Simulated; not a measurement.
# Co2SnTi, a composed functional: a self-consistent calculation at fixed positions

Program: an electronic-structure code (development build), plane waves with its own PAW datasets. The cell is a known structure type with other elements put in, then strained and with its atoms displaced. It was generated, and needn't be a real material.

## Input

Lengths are in Å, energies in eV and positions fractional. Keys for the starting density, mixing and convergence are left out.

```yaml
crystal:
  lattice:
    - [0.012905, 3.045889, 3.048918]
    - [3.093265, -0.029582, 3.091404]
    - [3.042634, 3.037744, 0.021049]
  atoms:
    - { symbol: Co, position: [0.248323, 0.266167, 0.279794] }
    - { symbol: Co, position: [0.740107, 0.821522, 0.738361] }
    - { symbol: Sn, position: [0.933001, 0.973449, 0.010871] }
    - { symbol: Ti, position: [0.457056, 0.493709, 0.512178] }
kpoints:
  mp_grid: { grid: [5, 5, 5], shift: [0.0, 0.5, 0.5] }
magnetization:
  spin_polarized: false
scf:
  occupations: { method: gaussian, width: 0.0933 }
  lower_state_search: "off"
hamiltonian:
  pseudopotentials: { kind: paw }
  xc: { exchange: { rpw86: 0.42, rpbe: 0.58 }, correlation: lda }
basis:
  ecutwfc: 420
```

## Result

- Free energy: -18978.1931 eV per cell, -4744.5483 eV per atom (its zero depends on the PAW datasets)
- Energy extrapolated to zero smearing: -18978.1823 eV per cell
- Valence electrons: 60
- k-points at the start of the run: 63
- Spin: not polarised

Electrons near each atom are the smooth valence density's integral over a sphere (radii in Å: Co 1.39, Sn 1.40, Ti 1.40). The spheres may overlap, only waves up to 11 Å⁻¹ are summed, and the values aren't ionic charges.

| Atom | Electrons |
|---|---|
| Co 1 | 16.94 |
| Co 2 | 17.07 |
| Sn 3 | 12.81 |
| Ti 4 | 11.10 |

Long-wave Fourier components of the smooth valence density, as the integral over the cell of the density times exp(-iG·r), in electrons:

| h k l | d, Å | Re | Im |
|---|---|---|---|
| 0 1 0 | 3.580 | 5.56 | -0.08 |
| 1 1 1 | 3.534 | -0.44 | 2.84 |
| 1 0 0 | 3.514 | -0.17 | 1.57 |
| 0 0 1 | 3.502 | -2.50 | 0.20 |
| 0 1 1 | 3.061 | -8.50 | 8.98 |
| 1 1 0 | 3.059 | -10.6 | 13.0 |
| 1 0 1 | 3.056 | -10.2 | 4.89 |
| 1 2 1 | 2.187 | 26.7 | -5.87 |
| 1 -1 0 | 2.176 | 30.1 | 8.88 |
| 0 1 -1 | 2.170 | 30.1 | -2.29 |
| 2 1 1 | 2.155 | 27.8 | 1.88 |
| 1 1 2 | 2.150 | 29.4 | -3.73 |
| 1 0 -1 | 2.142 | 30.1 | 6.35 |
| 0 2 1 | 1.863 | -3.00 | 3.45 |

This state isn't known to be the ground state. Spin polarisation was switched off, and a magnetic state may lie much lower.
